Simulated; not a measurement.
# S4Tl2In2Se, a composed functional: a self-consistent calculation at fixed positions

Program: an electronic-structure code (development build), plane waves with its own PAW datasets. The cell is a crystal's, with a point defect. It was generated, and needn't be a real material.

## Input

Lengths are in Å, energies in eV and positions fractional. Keys for the starting density, mixing and convergence are left out.

```yaml
crystal:
  lattice:
    - [4.017967, -0.004966, 0.025427]
    - [-2.013284, 3.488464, -0.011425]
    - [0.098788, 0.005783, 15.646454]
  atoms:
    - { symbol: S, position: [0.378938, 0.716505, 0.595946] }
    - { symbol: S, position: [0.700757, 0.360698, 0.089286] }
    - { symbol: S, position: [0.334695, 0.700889, 0.90612] }
    - { symbol: S, position: [0.717181, 0.332512, 0.406051] }
    - { symbol: Tl, position: [0.376024, 0.704673, 0.242995] }
    - { symbol: Tl, position: [0.667141, 0.307981, 0.760028] }
    - { symbol: In, position: [0.013098, 0.993186, 0.998611] }
    - { symbol: In, position: [0.994101, 0.005751, 0.497665] }
    - { symbol: Se, position: [0.355071, 0.641561, 0.414519] }
kpoints:
  mp_grid: { grid: [5, 5, 2], shift: [0.5, 0.5, 0.0] }
magnetization:
  spin_polarized: false
scf:
  occupations: { method: fermi_dirac, width: 0.0836 }
  lower_state_search: "off"
hamiltonian:
  pseudopotentials: { kind: paw }
  xc: { exchange: r2scan, correlation: pbesol }
basis:
  ecutwfc: 500
```

## Result

- Free energy: -43305.7924 eV per cell, -4811.7547 eV per atom (its zero depends on the PAW datasets)
- Energy extrapolated to zero smearing: -43305.7785 eV per cell
- Valence electrons: 92
- k-points at the start of the run: 26
- Spin: not polarised

Electrons near each atom are the smooth valence density's integral over a sphere (radii in Å: S 1.32, Tl 1.40, In 1.40, Se 1.40). The spheres may overlap, only waves up to 11 Å⁻¹ are summed, and the values aren't ionic charges.

| Atom | Electrons |
|---|---|
| S 1 | 5.26 |
| S 2 | 5.28 |
| S 3 | 5.30 |
| S 4 | 5.70 |
| Tl 5 | 11.21 |
| Tl 6 | 11.13 |
| In 7 | 11.21 |
| In 8 | 11.52 |
| Se 9 | 15.64 |

Long-wave Fourier components of the smooth valence density, as its integral over the cell times exp(-iG·r), in electrons:

| h k l | d, Å | Re | Im |
|---|---|---|---|
| 0 0 1 | 15.646 | -12.0 | -7.90 |
| 0 0 2 | 7.823 | 15.9 | 14.1 |
| 0 0 3 | 5.215 | -2.16 | -13.9 |
| 0 0 4 | 3.911 | 17.6 | 10.5 |
| 0 1 0 | 3.486 | -1.29 | 10.6 |
| 1 -1 0 | 3.485 | -3.08 | 12.3 |
| 1 0 0 | 3.477 | -6.02 | -7.24 |
| 1 -1 1 | 3.409 | 15.1 | -12.2 |
| 0 1 1 | 3.403 | 18.4 | -2.92 |
| 1 0 1 | 3.403 | -4.86 | 10.7 |
| 0 1 -1 | 3.402 | -7.73 | -11.3 |
| 1 -1 -1 | 3.394 | -11.4 | -12.5 |
| 1 0 -1 | 3.386 | 16.7 | 2.72 |
| 1 -1 2 | 3.196 | 11.3 | 0.83 |

This state isn't known to be the ground state.
